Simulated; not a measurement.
# IrRb2F6, PBE with spin-orbit coupling: a self-consistent calculation at fixed positions

Program: an electronic-structure code (development build), plane waves with its own PAW datasets. The cell is strained, with displaced atoms. It was generated, and needn't be a real material.

## Input

Lengths are in Å, energies in eV and positions fractional. Keys for the starting density, mixing and convergence are left out.

```yaml
crystal:
  lattice:
    - [2.987576, 5.106434, 0.131574]
    - [-2.925874, 5.07081, 0.041866]
    - [0.072014, 0.080384, 4.918449]
  atoms:
    - { symbol: Ir, position: [0.005856, 0.987425, 0.524088] }
    - { symbol: Rb, position: [0.689375, 0.644839, 0.203523] }
    - { symbol: Rb, position: [0.363382, 0.32969, 0.79757] }
    - { symbol: F, position: [0.149506, 0.140706, 0.277854] }
    - { symbol: F, position: [0.666563, 0.164208, 0.30122] }
    - { symbol: F, position: [0.17882, 0.632522, 0.284248] }
    - { symbol: F, position: [0.285863, 0.854398, 0.705464] }
    - { symbol: F, position: [0.841066, 0.874517, 0.745513] }
    - { symbol: F, position: [0.845327, 0.310742, 0.741058] }
kpoints:
  mp_grid: { grid: [4, 4, 4], shift: [0.5, 0.0, 0.5] }
magnetization:
  noncollinear: true
  spin_orbit: true
scf:
  occupations: { method: fermi_dirac, width: 0.0384 }
hamiltonian:
  pseudopotentials: { kind: paw_fr }
  xc: pbe
basis:
  ecutwfc: 420
```

## Result

- Free energy: -23354.7127 eV per cell, -2594.9681 eV per atom (its zero depends on the PAW datasets)
- Energy extrapolated to zero smearing: -23354.6877 eV per cell
- Valence electrons: 77
- k-points at the start of the run: 32
- Spin: spinor wavefunctions, with every site's spin moment under 0.01 μB

Electrons near each atom are the smooth valence density's integral over a sphere (radii in Å: Ir 1.40, Rb 1.40, F 0.96). The spheres may overlap, only waves up to 11 Å⁻¹ are summed, and the values aren't ionic charges.

| Atom | Electrons |
|---|---|
| Ir 1 | 17.17 |
| Rb 2 | 7.46 |
| Rb 3 | 7.48 |
| F 4 | 6.74 |
| F 5 | 6.68 |
| F 6 | 6.65 |
| F 7 | 6.88 |
| F 8 | 6.86 |
| F 9 | 6.72 |

Long-wave Fourier components of the smooth valence density, as its integral over the cell times exp(-iG·r), in electrons:

| h k l | d, Å | Re | Im |
|---|---|---|---|
| 1 0 0 | 5.136 | 16.0 | -0.35 |
| 1 1 0 | 5.086 | 18.3 | 2.50 |
| 0 1 0 | 5.086 | 15.5 | -1.69 |
| 0 0 1 | 4.915 | -16.3 | 2.10 |
| 1 0 1 | 3.629 | -13.9 | 4.63 |
| 1 1 1 | 3.594 | -15.3 | 3.80 |
| 0 1 -1 | 3.550 | -14.0 | -5.65 |
| 0 1 1 | 3.519 | -14.5 | 4.35 |
| 1 0 -1 | 3.478 | -11.1 | -0.30 |
| 1 1 -1 | 3.477 | -13.8 | -5.30 |
| 2 1 0 | 2.956 | 7.90 | -4.33 |
| 1 -1 0 | 2.956 | 7.29 | -1.72 |
| 1 2 0 | 2.927 | 8.38 | -0.92 |
| 2 1 1 | 2.583 | -4.47 | 1.88 |

A later search on this cell and these settings reached a state 13 meV per atom lower, so the state above isn't the ground state.
